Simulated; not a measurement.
# Rb4In2Sn4, r2SCAN: a self-consistent calculation at fixed positions

Program: an electronic-structure code (development build), plane waves with its own PAW datasets. The cell is a known structure type with other elements put in, at an estimated volume. It was generated, and needn't be a real material.

## Input

Lengths are in Å, energies in eV and positions fractional. Keys for the starting density, mixing and convergence are left out.

```yaml
crystal:
  lattice:
    - [8.133601, 0.0, 0.0]
    - [0.0, 8.133601, 0.0]
    - [0.0, 0.0, 4.687287]
  atoms:
    - { symbol: Rb, position: [0.17858, 0.67858, 0.5] }
    - { symbol: Rb, position: [0.32142, 0.17858, 0.5] }
    - { symbol: Rb, position: [0.82142, 0.32142, 0.5] }
    - { symbol: Rb, position: [0.67858, 0.82142, 0.5] }
    - { symbol: In, position: [0.0, 0.0, 0.0] }
    - { symbol: In, position: [0.5, 0.5, 0.0] }
    - { symbol: Sn, position: [0.37909, 0.87909, 0.0] }
    - { symbol: Sn, position: [0.12091, 0.37909, 0.0] }
    - { symbol: Sn, position: [0.62091, 0.12091, 0.0] }
    - { symbol: Sn, position: [0.87909, 0.62091, 0.0] }
kpoints:
  mp_grid: { grid: [3, 3, 4], shift: [0.5, 0.5, 0.5] }
magnetization:
  spin_polarized: false
scf:
  occupations: { method: cold, width: 0.0325 }
  lower_state_search: "off"
hamiltonian:
  pseudopotentials: { kind: paw }
  xc: r2scan
basis:
  ecutwfc: 500
```

## Result

- Free energy: -48488.1982 eV per cell, -4848.8198 eV per atom (its zero depends on the PAW datasets)
- Energy extrapolated to zero smearing: -48488.1969 eV per cell
- Valence electrons: 118
- k-points at the start of the run: 6
- Spin: not polarised

Electrons near each atom are the smooth valence density's integral over a sphere (radii in Å: Rb 1.40, In 1.40, Sn 1.40). The spheres may overlap, only waves up to 11 Å⁻¹ are summed, and the values aren't ionic charges.

| Atom | Electrons |
|---|---|
| Rb 1 | 7.56 |
| Rb 2 | 7.56 |
| Rb 3 | 7.56 |
| Rb 4 | 7.56 |
| In 5 | 11.35 |
| In 6 | 11.35 |
| Sn 7 | 12.31 |
| Sn 8 | 12.31 |
| Sn 9 | 12.31 |
| Sn 10 | 12.31 |

Long-wave Fourier components of the smooth valence density, as its integral over the cell times exp(-iG·r), in electrons:

| h k l | d, Å | Re | Im |
|---|---|---|---|
| 1 1 0 | 5.751 | -8.35 | 0.00 |
| 1 -1 0 | 5.751 | -8.35 | 0.00 |
| 0 0 1 | 4.687 | 39.0 | 0.00 |
| 0 2 0 | 4.067 | 6.76 | 0.00 |
| 2 0 0 | 4.067 | 6.76 | 0.00 |
| 1 2 0 | 3.638 | 11.7 | 0.00 |
| 1 -2 0 | 3.638 | -11.7 | 0.00 |
| 2 1 0 | 3.638 | -11.7 | 0.00 |
| 2 -1 0 | 3.638 | 11.7 | 0.00 |
| 1 1 1 | 3.633 | 1.55 | 0.00 |
| 1 1 -1 | 3.633 | 1.55 | 0.00 |
| 1 -1 1 | 3.633 | 1.55 | 0.00 |
| 1 -1 -1 | 3.633 | 1.55 | 0.00 |
| 0 2 1 | 3.072 | 27.8 | 0.00 |

This state isn't known to be the ground state.
